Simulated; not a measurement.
# O8Mn2Cr4, PBE +U: a self-consistent calculation at fixed positions

Program: an electronic-structure code (development build), plane waves with its own PAW datasets. The cell is a known structure type with other elements put in, at an estimated volume. It was generated, and needn't be a real material.

## Input

Lengths are in Å, energies in eV and positions fractional. Keys for the starting density, mixing and convergence are left out.

```yaml
crystal:
  lattice:
    - [-2.99697356, 2.99697356, 3.86034006]
    - [2.99697356, -2.99697356, 3.86034006]
    - [2.99697356, 2.99697356, -3.86034006]
  atoms:
    - { symbol: O, position: [0.148, 0.4, 0.308] }
    - { symbol: O, position: [0.6, 0.908, 0.748] }
    - { symbol: O, position: [0.092, 0.84, 0.692] }
    - { symbol: O, position: [0.16, 0.852, 0.252] }
    - { symbol: O, position: [0.602, 0.41, 0.752] }
    - { symbol: O, position: [0.15, 0.398, 0.808] }
    - { symbol: O, position: [0.658, 0.85, 0.248] }
    - { symbol: O, position: [0.59, 0.342, 0.192] }
    - { symbol: Mn, position: [0.0, 0.0, 0.0], spin: 4.5 }
    - { symbol: Mn, position: [0.75, 0.25, 0.5], spin: -4.5 }
    - { symbol: Cr, position: [0.375, 0.65, 0.775], spin: 3.0 }
    - { symbol: Cr, position: [0.35, 0.125, 0.725], spin: -3.0 }
    - { symbol: Cr, position: [0.875, 0.6, 0.225], spin: 3.0 }
    - { symbol: Cr, position: [0.4, 0.625, 0.275], spin: -3.0 }
kpoints:
  mp_grid: { grid: [4, 4, 4], shift: [0.0, 0.0, 0.0] }
magnetization:
  spin_polarized: true
scf:
  occupations: { method: fermi_dirac, width: 0.0128 }
hamiltonian:
  pseudopotentials: { kind: paw }
  xc: pbe
  hubbard:
    projectors: all-electron-ortho-atomic
    sites:
      - { species: Cr, l: d, u_eff: 4.32 }
      - { species: Mn, l: d, u_eff: 3.7 }
basis:
  ecutwfc: 420
```

## Result

- Free energy: -25841.0124 eV per cell, -1845.7866 eV per atom (its zero depends on the PAW datasets)
- Energy extrapolated to zero smearing: -25841.0124 eV per cell
- Valence electrons: 134
- k-points at the start of the run: 36 (the crystal's symmetry wasn't imposed)
- Spin: collinear
- Total spin moment of the cell: about 0.0 μB

Electrons near each atom are the smooth valence density's integral over a sphere (radii in Å: O 0.95, Mn 1.40, Cr 1.40). The spheres may overlap, only waves up to 11 Å⁻¹ are summed, and the values aren't ionic charges. The spin moments are the program's own, from other spheres that don't overlap.

| Atom | Electrons | Spin moment, μB |
|---|---|---|
| O 1 | 5.82 | 0.00 |
| O 2 | 5.82 | 0.03 |
| O 3 | 5.82 | 0.00 |
| O 4 | 5.82 | 0.03 |
| O 5 | 5.82 | -0.03 |
| O 6 | 5.82 | 0.00 |
| O 7 | 5.82 | -0.03 |
| O 8 | 5.82 | 0.00 |
| Mn 9 | 14.98 | 3.81 |
| Mn 10 | 14.98 | -3.81 |
| Cr 11 | 14.10 | 2.44 |
| Cr 12 | 14.10 | -2.44 |
| Cr 13 | 14.10 | 2.44 |
| Cr 14 | 14.10 | -2.44 |

Long-wave Fourier components of the smooth valence density, as the integral over the cell of the density times exp(-iG·r), in electrons:

| h k l | d, Å | Re | Im |
|---|---|---|---|
| 0 1 0 | 4.735 | -5.90 | 5.90 |
| 0 1 -1 | 4.735 | -5.90 | -5.90 |
| 1 0 0 | 4.735 | -5.90 | -5.90 |
| 1 0 -1 | 4.735 | -5.90 | 5.90 |
| 1 -1 1 | 2.997 | 19.9 | 0.00 |
| 1 -1 -1 | 2.997 | 19.9 | 0.00 |
| 0 2 -1 | 2.854 | 19.7 | -0.44 |
| 1 1 0 | 2.854 | 19.7 | 0.43 |
| 1 1 -2 | 2.854 | 19.7 | 0.43 |
| 2 0 -1 | 2.854 | 19.7 | -0.44 |
| 0 1 1 | 2.532 | 15.7 | 21.3 |
| 0 1 -2 | 2.532 | 21.3 | -15.7 |
| 1 0 1 | 2.532 | 21.3 | -15.7 |
| 1 0 -2 | 2.532 | 15.7 | 21.3 |

This state isn't known to be the ground state.
